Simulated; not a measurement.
# Al4C3Tl2Hg2, PBE: a self-consistent calculation at fixed positions

Program: an electronic-structure code (development build), plane waves with its own PAW datasets. The cell is a stack of two films. It was generated, and needn't be a real material.

## Input

Lengths are in Å, energies in eV and positions fractional. Keys for the starting density, mixing and convergence are left out.

```yaml
crystal:
  lattice:
    - [3.553349, -0.009948, -0.068416]
    - [-0.848976, 3.292339, -0.000885]
    - [-0.319948, -0.085134, 16.153237]
  atoms:
    - { symbol: Al, position: [0.692563, 0.238263, 0.061251] }
    - { symbol: Al, position: [0.36651, 0.625624, 0.165819] }
    - { symbol: C, position: [0.695921, 0.31439, 0.171126] }
    - { symbol: C, position: [0.345238, 0.582848, 0.048585] }
    - { symbol: Al, position: [0.69433, 0.276104, 0.272772] }
    - { symbol: Al, position: [0.012436, 0.943027, 0.378597] }
    - { symbol: C, position: [0.395733, 0.595257, 0.319617] }
    - { symbol: Tl, position: [0.809238, 0.02388, 0.656472] }
    - { symbol: Tl, position: [0.826617, 0.053401, 0.926506] }
    - { symbol: Hg, position: [0.339091, 0.555322, 0.516044] }
    - { symbol: Hg, position: [0.300412, 0.555196, 0.786613] }
kpoints:
  mp_grid: { grid: [5, 6, 2], shift: [0.5, 0.0, 0.0] }
magnetization:
  spin_polarized: false
scf:
  occupations: { method: fermi_dirac, width: 0.0372 }
  lower_state_search: "off"
hamiltonian:
  pseudopotentials: { kind: paw }
  xc: pbe
basis:
  ecutwfc: 420
```

## Result

- Free energy: -53410.1288 eV per cell, -4855.4663 eV per atom (its zero depends on the PAW datasets)
- Energy extrapolated to zero smearing: -53410.1202 eV per cell
- Valence electrons: 90
- k-points at the start of the run: 32
- Spin: not polarised

Electrons near each atom are the smooth valence density's integral over a sphere (radii in Å: Al 1.40, C 1.06, Tl 1.40, Hg 1.40). The spheres may overlap, only waves up to 11 Å⁻¹ are summed, and the values aren't ionic charges.

| Atom | Electrons |
|---|---|
| Al 1 | 3.23 |
| Al 2 | 3.10 |
| C 3 | 4.33 |
| C 4 | 3.78 |
| Al 5 | 3.47 |
| Al 6 | 2.04 |
| C 7 | 3.69 |
| Tl 8 | 11.28 |
| Tl 9 | 11.36 |
| Hg 10 | 18.55 |
| Hg 11 | 18.58 |

Long-wave Fourier components of the smooth valence density, as its integral over the cell times exp(-iG·r), in electrons:

| h k l | d, Å | Re | Im |
|---|---|---|---|
| 0 0 1 | 16.143 | -5.15 | 20.8 |
| 0 0 2 | 8.072 | 1.11 | -0.12 |
| 0 0 3 | 5.381 | -12.2 | 1.17 |
| 0 0 4 | 4.036 | 13.1 | -6.95 |
| 1 0 0 | 3.436 | -10.4 | -10.9 |
| 1 0 -1 | 3.389 | 0.31 | 8.15 |
| 1 0 1 | 3.333 | 11.2 | 13.4 |
| 0 1 0 | 3.290 | -16.3 | 4.99 |
| 0 1 -1 | 3.230 | 13.1 | -5.67 |
| 0 0 5 | 3.229 | -6.22 | 10.9 |
| 0 1 1 | 3.217 | 5.53 | -6.47 |
| 1 0 -2 | 3.209 | -7.73 | -1.64 |
| 1 0 2 | 3.116 | 5.10 | 0.32 |
| 0 1 -2 | 3.058 | 3.40 | 3.47 |

This state isn't known to be the ground state.
